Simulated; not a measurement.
# Te4K4Na4, PBE: a self-consistent calculation at fixed positions

Program: an electronic-structure code (development build), plane waves with its own PAW datasets. The cell matches entry 7222984 of the Crystallography Open Database, at 1.024 times its volume per atom.

## Input

Lengths are in Å, energies in eV and positions fractional. Keys for the starting density, mixing and convergence are left out.

```yaml
crystal:
  lattice:
    - [8.589557, 0.0, 0.0]
    - [0.0, 5.175306, 0.0]
    - [0.0, 0.0, 9.339543]
  atoms:
    - { symbol: Te, position: [0.2886, 0.25, 0.8934] }
    - { symbol: Te, position: [0.2114, 0.75, 0.3934] }
    - { symbol: Te, position: [0.7886, 0.25, 0.6066] }
    - { symbol: Te, position: [0.7114, 0.75, 0.1066] }
    - { symbol: K, position: [0.0133, 0.25, 0.1847] }
    - { symbol: K, position: [0.4867, 0.75, 0.6847] }
    - { symbol: K, position: [0.5133, 0.25, 0.3153] }
    - { symbol: K, position: [0.9867, 0.75, 0.8153] }
    - { symbol: Na, position: [0.147, 0.25, 0.5751] }
    - { symbol: Na, position: [0.353, 0.75, 0.0751] }
    - { symbol: Na, position: [0.647, 0.25, 0.9249] }
    - { symbol: Na, position: [0.853, 0.75, 0.4249] }
kpoints:
  mp_grid: { grid: [2, 4, 2], shift: [0.0, 0.0, 0.0] }
magnetization:
  spin_polarized: false
scf:
  occupations: { method: fermi_dirac }
  lower_state_search: "off"
hamiltonian:
  pseudopotentials: { kind: paw }
  xc: pbe
basis:
  ecutwfc: 420
```

## Result

- Free energy: -40028.7397 eV per cell, -3335.7283 eV per atom (its zero depends on the PAW datasets)
- Energy extrapolated to zero smearing: -40028.7396 eV per cell
- Valence electrons: 136
- k-points at the start of the run: 12
- Spin: not polarised

Electrons near each atom are the smooth valence density's integral over a sphere (radii in Å: Te 1.40, K 1.40, Na 1.40). The spheres may overlap, only waves up to 11 Å⁻¹ are summed, and the values aren't ionic charges.

| Atom | Electrons |
|---|---|
| Te 1 | 14.16 |
| Te 2 | 14.16 |
| Te 3 | 14.16 |
| Te 4 | 14.16 |
| K 5 | 7.82 |
| K 6 | 7.82 |
| K 7 | 7.82 |
| K 8 | 7.82 |
| Na 9 | 8.26 |
| Na 10 | 8.26 |
| Na 11 | 8.26 |
| Na 12 | 8.26 |

Long-wave Fourier components of the smooth valence density, as its integral over the cell times exp(-iG·r), in electrons:

| h k l | d, Å | Re | Im |
|---|---|---|---|
| 1 0 1 | 6.322 | -16.2 | 0.00 |
| 1 0 -1 | 6.322 | -16.2 | 0.00 |
| 0 0 2 | 4.670 | 11.2 | 0.00 |
| 0 1 1 | 4.527 | 20.7 | 0.00 |
| 0 1 -1 | 4.527 | -20.7 | 0.00 |
| 2 0 0 | 4.295 | -25.9 | 0.00 |
| 1 0 2 | 4.103 | 24.4 | 0.00 |
| 1 0 -2 | 4.103 | -24.4 | 0.00 |
| 1 1 1 | 4.005 | -15.7 | 0.00 |
| 1 1 -1 | 4.005 | -15.7 | 0.00 |
| 1 -1 1 | 4.005 | 15.7 | 0.00 |
| 1 -1 -1 | 4.005 | 15.7 | 0.00 |
| 2 0 1 | 3.902 | -4.38 | 0.00 |
| 2 0 -1 | 3.902 | 4.38 | 0.00 |

This state isn't known to be the ground state.
